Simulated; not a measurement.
# LiSi3Pd, PBE +U with spin-orbit coupling: a self-consistent calculation at fixed positions

Program: an electronic-structure code (development build), plane waves with its own PAW datasets. The cell is strained, with displaced atoms. It was generated, and needn't be a real material.

## Input

Lengths are in Å, energies in eV and positions fractional. Keys for the starting density, mixing and convergence are left out.

```yaml
crystal:
  lattice:
    - [0.007088, 4.147884, -0.002682]
    - [4.137269, 0.007088, -0.004576]
    - [2.077996, 2.080896, -5.264473]
  atoms:
    - { symbol: Li, position: [0.575797, 0.661839, 0.777831] }
    - { symbol: Si, position: [0.731663, 0.280796, 0.485478] }
    - { symbol: Si, position: [0.183693, 0.748152, 0.505429] }
    - { symbol: Pd, position: [0.09513, 0.969037, 0.997882] }
    - { symbol: Si, position: [0.41078, 0.454628, 0.212731] }
kpoints:
  mp_grid: { grid: [5, 5, 4], shift: [0.5, 0.5, 0.0] }
magnetization:
  noncollinear: true
  spin_orbit: true
scf:
  occupations: { method: gaussian, width: 0.0446 }
hamiltonian:
  pseudopotentials: { kind: paw_fr }
  xc: pbe
  hubbard:
    projectors: all-electron-ortho-atomic
    sites: [{ species: Pd, l: d, u_eff: 7.0 }]
basis:
  ecutwfc: 420
```

## Result

- Free energy: -9083.6894 eV per cell, -1816.7379 eV per atom (its zero depends on the PAW datasets)
- Energy extrapolated to zero smearing: -9083.6880 eV per cell
- Valence electrons: 33
- k-points at the start of the run: 51
- Spin: spinor wavefunctions, with every site's spin moment under 0.01 μB

Electrons near each atom are the smooth valence density's integral over a sphere (radii in Å: Li 1.40, Si 1.40, Pd 1.40). The spheres may overlap, only waves up to 11 Å⁻¹ are summed, and the values aren't ionic charges.

| Atom | Electrons |
|---|---|
| Li 1 | 3.17 |
| Si 2 | 3.10 |
| Si 3 | 3.09 |
| Pd 4 | 17.17 |
| Si 5 | 3.30 |

Eigenvalues of the Hubbard occupation matrices (spin and orbital together):

- Pd 4 4d: 0.95 0.95 0.97 0.97 0.97 0.97 0.98 0.98 0.98 0.98

Long-wave Fourier components of the smooth valence density, as its integral over the cell times exp(-iG·r), in electrons:

| h k l | d, Å | Re | Im |
|---|---|---|---|
| 0 0 1 | 5.261 | 11.5 | -0.04 |
| 1 0 1 | 3.861 | 8.60 | -8.17 |
| 1 0 0 | 3.857 | 8.46 | -7.61 |
| 0 1 1 | 3.853 | 10.7 | 3.63 |
| 0 1 0 | 3.847 | 10.3 | 4.07 |
| 1 1 1 | 2.934 | 11.6 | -5.47 |
| 1 -1 0 | 2.924 | 8.82 | -7.69 |
| 1 0 2 | 2.680 | 10.6 | -6.57 |
| 0 1 2 | 2.678 | 11.3 | 1.05 |
| 1 0 -1 | 2.676 | 9.19 | -5.24 |
| 0 1 -1 | 2.672 | 12.1 | 2.35 |
| 0 0 2 | 2.630 | 9.59 | 0.69 |
| 1 1 2 | 2.565 | 10.8 | -2.39 |
| 1 1 0 | 2.560 | 11.0 | -5.04 |

This state isn't known to be the ground state.
